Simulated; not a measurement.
# H5Se8Tl, a composed functional: a self-consistent calculation at fixed positions

Program: an electronic-structure code (development build), plane waves with its own PAW datasets. The cell is a known structure type with other elements put in, at an estimated volume. It was generated, and needn't be a real material.

## Input

Lengths are in Å, energies in eV and positions fractional. Keys for the starting density, mixing and convergence are left out.

```yaml
crystal:
  lattice:
    - [0.0, 3.428877, 0.0]
    - [8.981737, -1.714439, 0.0]
    - [2.127236, 0.0, -8.450172]
  atoms:
    - { symbol: H, position: [0.154, 0.308, 0.5061] }
    - { symbol: H, position: [0.846, 0.692, 0.4939] }
    - { symbol: H, position: [0.7919, 0.5838, 0.849] }
    - { symbol: H, position: [0.2081, 0.4162, 0.151] }
    - { symbol: Se, position: [0.6606, 0.3212, 0.9993] }
    - { symbol: Se, position: [0.3394, 0.6788, 0.0007] }
    - { symbol: Se, position: [0.9268, 0.8536, 0.6767] }
    - { symbol: Se, position: [0.0732, 0.1464, 0.3233] }
    - { symbol: H, position: [0.5, 0.0, 0.5] }
    - { symbol: Se, position: [0.2584, 0.5168, 0.6618] }
    - { symbol: Se, position: [0.7416, 0.4832, 0.3382] }
    - { symbol: Se, position: [0.586, 0.172, 0.6838] }
    - { symbol: Se, position: [0.414, 0.828, 0.3162] }
    - { symbol: Tl, position: [0.0, 0.0, 0.0] }
kpoints:
  mp_grid: { grid: [5, 2, 2], shift: [0.0, 0.0, 0.5] }
magnetization:
  spin_polarized: false
scf:
  occupations: { method: fermi_dirac, width: 0.0955 }
  lower_state_search: "off"
hamiltonian:
  pseudopotentials: { kind: paw }
  xc:
    exchange: { pbe: { weight: 1.0, kappa: 0.505, mu: 0.2401 } }
    correlation: { pbe: { weight: 1.0, beta: 0.0535 } }
basis:
  ecutwfc: 420
```

## Result

- Free energy: -55342.5969 eV per cell, -3953.0426 eV per atom (its zero depends on the PAW datasets)
- Energy extrapolated to zero smearing: -55342.4222 eV per cell
- Valence electrons: 146
- k-points at the start of the run: 10
- Spin: not polarised

Electrons near each atom are the smooth valence density's integral over a sphere (radii in Å: H 0.66, Se 1.40, Tl 1.40). The spheres may overlap, only waves up to 11 Å⁻¹ are summed, and the values aren't ionic charges.

| Atom | Electrons |
|---|---|
| H 1 | 0.42 |
| H 2 | 0.42 |
| H 3 | 0.43 |
| H 4 | 0.43 |
| Se 5 | 14.56 |
| Se 6 | 14.56 |
| Se 7 | 14.56 |
| Se 8 | 14.56 |
| H 9 | 0.43 |
| Se 10 | 14.52 |
| Se 11 | 14.52 |
| Se 12 | 14.57 |
| Se 13 | 14.57 |
| Tl 14 | 11.18 |

Long-wave Fourier components of the smooth valence density, as its integral over the cell times exp(-iG·r), in electrons:

| h k l | d, Å | Re | Im |
|---|---|---|---|
| 0 1 0 | 8.710 | -0.09 | 0.00 |
| 0 0 1 | 8.450 | -1.20 | 0.00 |
| 0 1 1 | 6.975 | -1.09 | 0.00 |
| 0 1 -1 | 5.438 | -0.64 | 0.00 |
| 0 2 0 | 4.355 | -2.62 | 0.00 |
| 0 2 1 | 4.325 | -7.73 | 0.00 |
| 0 1 2 | 4.228 | -6.23 | 0.00 |
| 0 0 2 | 4.225 | -7.75 | 0.00 |
| 0 2 -1 | 3.536 | -12.7 | 0.00 |
| 0 2 2 | 3.488 | -4.85 | 0.00 |
| 0 1 -2 | 3.482 | -8.67 | 0.00 |
| 1 0 0 | 3.364 | -4.53 | 0.00 |
| 1 -1 0 | 3.364 | -4.53 | 0.00 |
| 1 0 1 | 3.178 | -6.41 | 0.00 |

This state isn't known to be the ground state.
